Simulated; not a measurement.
# Pr2S4, PBE: a self-consistent calculation at fixed positions

Program: an electronic-structure code (development build), plane waves with its own PAW datasets. The cell is a known structure type with other elements put in, then strained and with its atoms displaced. It was generated, and needn't be a real material.

## Input

Lengths are in Å, energies in eV and positions fractional. Keys for the starting density, mixing and convergence are left out.

```yaml
crystal:
  lattice:
    - [0.019497, 3.40782, -0.001599]
    - [4.774794, -1.677125, -0.026332]
    - [-0.742124, 1.702734, -7.106771]
  atoms:
    - { symbol: Pr, position: [0.842196, 0.327394, 0.714406] }
    - { symbol: Pr, position: [0.14244, 0.580263, 0.278295] }
    - { symbol: S, position: [0.189539, 0.234602, 0.948238] }
    - { symbol: S, position: [0.863389, 0.738928, 0.014202] }
    - { symbol: S, position: [0.648899, 0.823502, 0.596423] }
    - { symbol: S, position: [0.437401, 0.263685, 0.390867] }
kpoints:
  mp_grid: { grid: [6, 4, 3], shift: [0.5, 0.5, 0.5] }
magnetization:
  spin_polarized: false
scf:
  occupations: { method: fermi_dirac }
  lower_state_search: "off"
hamiltonian:
  pseudopotentials: { kind: paw }
  xc: pbe
basis:
  ecutwfc: 420
```

## Result

- Free energy: -17483.3147 eV per cell, -2913.8858 eV per atom (its zero depends on the PAW datasets)
- Energy extrapolated to zero smearing: -17483.0378 eV per cell
- Valence electrons: 50
- k-points at the start of the run: 36
- Spin: not polarised

Electrons near each atom are the smooth valence density's integral over a sphere (radii in Å: Pr 1.40, S 1.32). The spheres may overlap, only waves up to 11 Å⁻¹ are summed, and the values aren't ionic charges.

| Atom | Electrons |
|---|---|
| Pr 1 | 10.80 |
| Pr 2 | 10.72 |
| S 3 | 5.57 |
| S 4 | 5.36 |
| S 5 | 5.42 |
| S 6 | 5.61 |

Long-wave Fourier components of the smooth valence density, as its integral over the cell times exp(-iG·r), in electrons:

| h k l | d, Å | Re | Im |
|---|---|---|---|
| 0 0 1 | 7.110 | -2.54 | 0.79 |
| 0 1 0 | 4.761 | -10.4 | -4.01 |
| 0 1 -1 | 4.152 | -6.91 | -3.45 |
| 0 1 1 | 3.785 | 8.08 | 5.47 |
| 0 0 2 | 3.555 | -4.95 | 1.03 |
| 1 0 0 | 3.163 | 5.51 | 1.15 |
| 1 -1 1 | 3.142 | 2.87 | -1.71 |
| 1 0 1 | 3.119 | -5.47 | -1.30 |
| 1 -1 0 | 3.096 | -4.03 | 1.61 |
| 0 1 -2 | 2.995 | 3.35 | 4.61 |
| 0 1 2 | 2.721 | 9.48 | 0.77 |
| 1 0 -1 | 2.705 | 11.8 | -1.62 |
| 1 -1 2 | 2.693 | 14.5 | -1.16 |
| 1 0 2 | 2.624 | 2.78 | -0.28 |

This state isn't known to be the ground state.
